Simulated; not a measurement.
# Ca10Hg6, r2SCAN: a self-consistent calculation at fixed positions

Program: an electronic-structure code (development build), plane waves with its own PAW datasets. The cell is a slab in vacuum. It was generated, and needn't be a real material.

## Input

Lengths are in Å, energies in eV and positions fractional. Keys for the starting density, mixing and convergence are left out.

```yaml
crystal:
  lattice:
    - [14.463724, 0.0, 0.0]
    - [-0.000322, 8.056515, 0.0]
    - [0.0, 0.0, 19.94923918]
  atoms:
    - { symbol: Ca, position: [0.401548, 0.912348, 0.56766219] }
    - { symbol: Ca, position: [0.89805, 0.590997, 0.56759451] }
    - { symbol: Ca, position: [0.399824, 0.580552, 0.42608141] }
    - { symbol: Ca, position: [0.899387, 0.921099, 0.43085288] }
    - { symbol: Ca, position: [0.606288, 0.929312, 0.43694169] }
    - { symbol: Ca, position: [0.103949, 0.580188, 0.43149423] }
    - { symbol: Ca, position: [0.602053, 0.579181, 0.57391859] }
    - { symbol: Ca, position: [0.104791, 0.918706, 0.56383583] }
    - { symbol: Ca, position: [0.74527, 0.257812, 0.49979736] }
    - { symbol: Ca, position: [0.260846, 0.251845, 0.49536833] }
    - { symbol: Hg, position: [0.998983, 0.254316, 0.49839058] }
    - { symbol: Hg, position: [0.49599, 0.247848, 0.50387188] }
    - { symbol: Hg, position: [0.749104, 0.608619, 0.4457933] }
    - { symbol: Hg, position: [0.251304, 0.887988, 0.44882039] }
    - { symbol: Hg, position: [0.750117, 0.883028, 0.55144147] }
    - { symbol: Hg, position: [0.251652, 0.623801, 0.54860373] }
kpoints:
  mp_grid: { grid: [2, 3, 1], shift: [0.5, 0.0, 0.0] }
magnetization:
  spin_polarized: false
scf:
  occupations: { method: gaussian, width: 0.146 }
  lower_state_search: "off"
hamiltonian:
  pseudopotentials: { kind: paw }
  xc: r2scan
efield:
  axis: 3
  dipole_correction: true
  amplitude: 0.278
basis:
  ecutwfc: 500
```

## Result

- Free energy: -101180.5481 eV per cell, -6323.7843 eV per atom (its zero depends on the PAW datasets)
- Energy extrapolated to zero smearing: -101180.4589 eV per cell
- Valence electrons: 220
- k-points at the start of the run: 3
- Spin: not polarised

Electrons near each atom are the smooth valence density's integral over a sphere (radii in Å: Ca 1.40, Hg 1.40). The spheres may overlap, only waves up to 11 Å⁻¹ are summed, and the values aren't ionic charges.

| Atom | Electrons |
|---|---|
| Ca 1 | 8.30 |
| Ca 2 | 8.29 |
| Ca 3 | 8.28 |
| Ca 4 | 8.28 |
| Ca 5 | 8.30 |
| Ca 6 | 8.29 |
| Ca 7 | 8.28 |
| Ca 8 | 8.30 |
| Ca 9 | 8.33 |
| Ca 10 | 8.32 |
| Hg 11 | 18.54 |
| Hg 12 | 18.55 |
| Hg 13 | 18.60 |
| Hg 14 | 18.62 |
| Hg 15 | 18.61 |
| Hg 16 | 18.62 |

Long-wave Fourier components of the smooth valence density, as its integral over the cell times exp(-iG·r), in electrons:

| h k l | d, Å | Re | Im |
|---|---|---|---|
| 0 0 1 | 19.949 | -206 | -1.05 |
| 1 0 0 | 14.464 | -1.55 | -0.17 |
| 1 0 1 | 11.710 | 0.45 | -0.79 |
| 1 0 -1 | 11.710 | 2.13 | 1.60 |
| 0 0 2 | 9.975 | 166 | 1.44 |
| 1 0 2 | 8.211 | 0.64 | 1.03 |
| 1 0 -2 | 8.211 | -1.92 | -3.08 |
| 0 1 0 | 8.056 | -0.15 | 28.6 |
| 0 1 1 | 7.470 | -0.88 | -22.1 |
| 0 1 -1 | 7.470 | 0.44 | -23.5 |
| 2 0 0 | 7.232 | -34.7 | 1.82 |
| 1 -1 0 | 7.038 | -1.07 | -2.23 |
| 1 1 0 | 7.038 | 0.43 | -0.21 |
| 2 0 1 | 6.799 | 32.7 | -0.44 |

This state isn't known to be the ground state.
